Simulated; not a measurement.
# Ba2TlYO6, PBE: a self-consistent calculation at fixed positions

Program: an electronic-structure code (development build), plane waves with its own PAW datasets. The cell is a known structure type with other elements put in, at an estimated volume. It was generated, and needn't be a real material.

## Input

Lengths are in Å, energies in eV and positions fractional. Keys for the starting density, mixing and convergence are left out.

```yaml
crystal:
  lattice:
    - [0.0, 4.313988, 4.313988]
    - [4.313988, 0.0, 4.313988]
    - [4.313988, 4.313988, 0.0]
  atoms:
    - { symbol: Ba, position: [0.25, 0.25, 0.25] }
    - { symbol: Ba, position: [0.75, 0.75, 0.75] }
    - { symbol: Tl, position: [0.0, 0.0, 0.0] }
    - { symbol: "Y", position: [0.5, 0.5, 0.5] }
    - { symbol: O, position: [0.754, 0.246, 0.246] }
    - { symbol: O, position: [0.246, 0.754, 0.246] }
    - { symbol: O, position: [0.246, 0.754, 0.754] }
    - { symbol: O, position: [0.754, 0.246, 0.754] }
    - { symbol: O, position: [0.246, 0.246, 0.754] }
    - { symbol: O, position: [0.754, 0.754, 0.246] }
kpoints:
  mp_grid: { grid: [4, 4, 4], shift: [0.0, 0.0, 0.0] }
magnetization:
  spin_polarized: false
scf:
  occupations: { method: fermi_dirac, width: 0.0104 }
  lower_state_search: "off"
hamiltonian:
  pseudopotentials: { kind: paw }
  xc: pbe
basis:
  ecutwfc: 420
```

## Result

- Free energy: -30601.3120 eV per cell, -3060.1312 eV per atom (its zero depends on the PAW datasets)
- Energy extrapolated to zero smearing: -30601.3077 eV per cell
- Valence electrons: 80
- k-points at the start of the run: 8
- Spin: not polarised

Electrons near each atom are the smooth valence density's integral over a sphere (radii in Å: Ba 1.40, Tl 1.40, Y 1.40, O 0.95). The spheres may overlap, only waves up to 11 Å⁻¹ are summed, and the values aren't ionic charges.

| Atom | Electrons |
|---|---|
| Ba 1 | 7.33 |
| Ba 2 | 7.33 |
| Tl 3 | 11.66 |
| Y 4 | 9.26 |
| O 5 | 5.60 |
| O 6 | 5.60 |
| O 7 | 5.60 |
| O 8 | 5.60 |
| O 9 | 5.60 |
| O 10 | 5.60 |

Long-wave Fourier components of the smooth valence density, as its integral over the cell times exp(-iG·r), in electrons:

| h k l | d, Å | Re | Im |
|---|---|---|---|
| 0 0 1 | 4.981 | 2.72 | 0.00 |
| 0 1 0 | 4.981 | 2.72 | 0.00 |
| 1 0 0 | 4.981 | 2.72 | 0.00 |
| 1 1 1 | 4.981 | 2.72 | 0.00 |
| 0 1 1 | 4.314 | 15.8 | 0.00 |
| 1 0 1 | 4.314 | 15.8 | 0.00 |
| 1 1 0 | 4.314 | 15.8 | 0.00 |
| 0 1 -1 | 3.050 | 10.2 | 0.00 |
| 1 0 -1 | 3.050 | 10.2 | 0.00 |
| 1 1 2 | 3.050 | 10.2 | 0.00 |
| 1 2 1 | 3.050 | 10.2 | 0.00 |
| 1 -1 0 | 3.050 | 10.2 | 0.00 |
| 2 1 1 | 3.050 | 10.2 | 0.00 |
| 0 1 2 | 2.601 | 1.18 | 0.00 |

This state isn't known to be the ground state.
